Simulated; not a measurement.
# WHgBr3, RPBE: a self-consistent calculation at fixed positions

Program: an electronic-structure code (development build), plane waves with its own PAW datasets. The cell is a known structure type with other elements put in, at an estimated volume. It was generated, and needn't be a real material.

## Input

Lengths are in Å, energies in eV and positions fractional. Keys for the starting density, mixing and convergence are left out.

```yaml
crystal:
  lattice:
    - [5.452888, 0.0, 0.0]
    - [0.0, 5.452888, 0.0]
    - [0.0, 0.0, 5.452888]
  atoms:
    - { symbol: W, position: [0.0, 0.0, 0.0] }
    - { symbol: Hg, position: [0.5, 0.5, 0.5] }
    - { symbol: Br, position: [0.0, 0.5, 0.5] }
    - { symbol: Br, position: [0.5, 0.0, 0.5] }
    - { symbol: Br, position: [0.5, 0.5, 0.0] }
kpoints:
  mp_grid: { grid: [4, 4, 4], shift: [0.5, 0.5, 0.5] }
magnetization:
  spin_polarized: false
scf:
  occupations: { method: fermi_dirac, width: 0.0131 }
  lower_state_search: "off"
hamiltonian:
  pseudopotentials: { kind: paw }
  xc: rpbe
basis:
  ecutwfc: 420
```

## Result

- Free energy: -32585.7068 eV per cell, -6517.1414 eV per atom (its zero depends on the PAW datasets)
- Energy extrapolated to zero smearing: -32585.6940 eV per cell
- Valence electrons: 55
- k-points at the start of the run: 4
- Spin: not polarised

Electrons near each atom are the smooth valence density's integral over a sphere (radii in Å: W 1.40, Hg 1.40, Br 1.40). The spheres may overlap, only waves up to 11 Å⁻¹ are summed, and the values aren't ionic charges.

| Atom | Electrons |
|---|---|
| W 1 | 11.64 |
| Hg 2 | 18.56 |
| Br 3 | 6.02 |
| Br 4 | 6.02 |
| Br 5 | 6.02 |

Long-wave Fourier components of the smooth valence density, as its integral over the cell times exp(-iG·r), in electrons:

| h k l | d, Å | Re | Im |
|---|---|---|---|
| 0 0 1 | 5.453 | -11.3 | 0.00 |
| 0 1 0 | 5.453 | -11.3 | 0.00 |
| 1 0 0 | 5.453 | -11.3 | 0.00 |
| 0 1 1 | 3.856 | 19.6 | 0.00 |
| 0 1 -1 | 3.856 | 19.6 | 0.00 |
| 1 0 1 | 3.856 | 19.6 | 0.00 |
| 1 0 -1 | 3.856 | 19.6 | 0.00 |
| 1 1 0 | 3.856 | 19.6 | 0.00 |
| 1 -1 0 | 3.856 | 19.6 | 0.00 |
| 1 1 1 | 3.148 | 3.85 | 0.00 |
| 1 1 -1 | 3.148 | 3.85 | 0.00 |
| 1 -1 1 | 3.148 | 3.85 | 0.00 |
| 1 -1 -1 | 3.148 | 3.85 | 0.00 |
| 0 0 2 | 2.726 | 25.0 | 0.00 |

This state isn't known to be the ground state.
